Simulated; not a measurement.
# Y2P4Pd2, a composed functional: a self-consistent calculation at fixed positions

Program: an electronic-structure code (development build), plane waves with its own PAW datasets. The cell is a known structure type with other elements put in, then strained and with its atoms displaced. It was generated, and needn't be a real material.

## Input

Lengths are in Å, energies in eV and positions fractional. Keys for the starting density, mixing and convergence are left out.

```yaml
crystal:
  lattice:
    - [3.87149, -0.038911, 0.120966]
    - [-0.038911, 3.907194, -0.064894]
    - [0.307423, -0.164923, 9.772408]
  atoms:
    - { symbol: "Y", position: [0.252003, 0.267411, 0.268447] }
    - { symbol: "Y", position: [0.751296, 0.737992, 0.748675] }
    - { symbol: P, position: [0.75381, 0.196625, 0.006216] }
    - { symbol: P, position: [0.245064, 0.780746, 0.996244] }
    - { symbol: P, position: [0.74625, 0.788013, 0.333346] }
    - { symbol: P, position: [0.242335, 0.31937, 0.654854] }
    - { symbol: Pd, position: [0.78522, 0.319431, 0.501536] }
    - { symbol: Pd, position: [0.240709, 0.686594, 0.485965] }
kpoints:
  mp_grid: { grid: [5, 5, 2], shift: [0.5, 0.5, 0.0] }
magnetization:
  spin_polarized: false
scf:
  occupations: { method: fermi_dirac }
  lower_state_search: "off"
hamiltonian:
  pseudopotentials: { kind: paw }
  xc: { exchange: pbe, correlation: lyp }
basis:
  ecutwfc: 420
```

## Result

- Free energy: -24664.7017 eV per cell, -3083.0877 eV per atom (its zero depends on the PAW datasets)
- Energy extrapolated to zero smearing: -24664.6268 eV per cell
- Valence electrons: 78
- k-points at the start of the run: 26
- Spin: not polarised

Electrons near each atom are the smooth valence density's integral over a sphere (radii in Å: Y 1.40, P 1.39, Pd 1.40). The spheres may overlap, only waves up to 11 Å⁻¹ are summed, and the values aren't ionic charges.

| Atom | Electrons |
|---|---|
| Y 1 | 9.03 |
| Y 2 | 8.95 |
| P 3 | 4.29 |
| P 4 | 4.30 |
| P 5 | 4.84 |
| P 6 | 5.03 |
| Pd 7 | 17.88 |
| Pd 8 | 17.98 |

Long-wave Fourier components of the smooth valence density, as its integral over the cell times exp(-iG·r), in electrons:

| h k l | d, Å | Re | Im |
|---|---|---|---|
| 0 0 1 | 9.754 | -31.3 | -1.54 |
| 0 0 2 | 4.877 | 18.0 | 3.75 |
| 0 1 0 | 3.905 | -11.6 | 0.49 |
| 1 0 0 | 3.865 | 4.03 | -0.32 |
| 1 0 1 | 3.672 | -13.2 | 1.36 |
| 0 1 -1 | 3.667 | 20.1 | 1.60 |
| 0 1 1 | 3.585 | 4.88 | -0.15 |
| 1 0 -1 | 3.519 | 5.71 | 0.82 |
| 0 0 3 | 3.251 | -13.9 | -2.84 |
| 1 0 2 | 3.125 | 3.92 | -0.56 |
| 0 1 -2 | 3.098 | -3.35 | -0.70 |
| 0 1 2 | 3.001 | -11.4 | -0.10 |
| 1 0 -2 | 2.942 | 2.59 | -0.38 |
| 1 -1 0 | 2.773 | -11.6 | 2.73 |

This state isn't known to be the ground state.
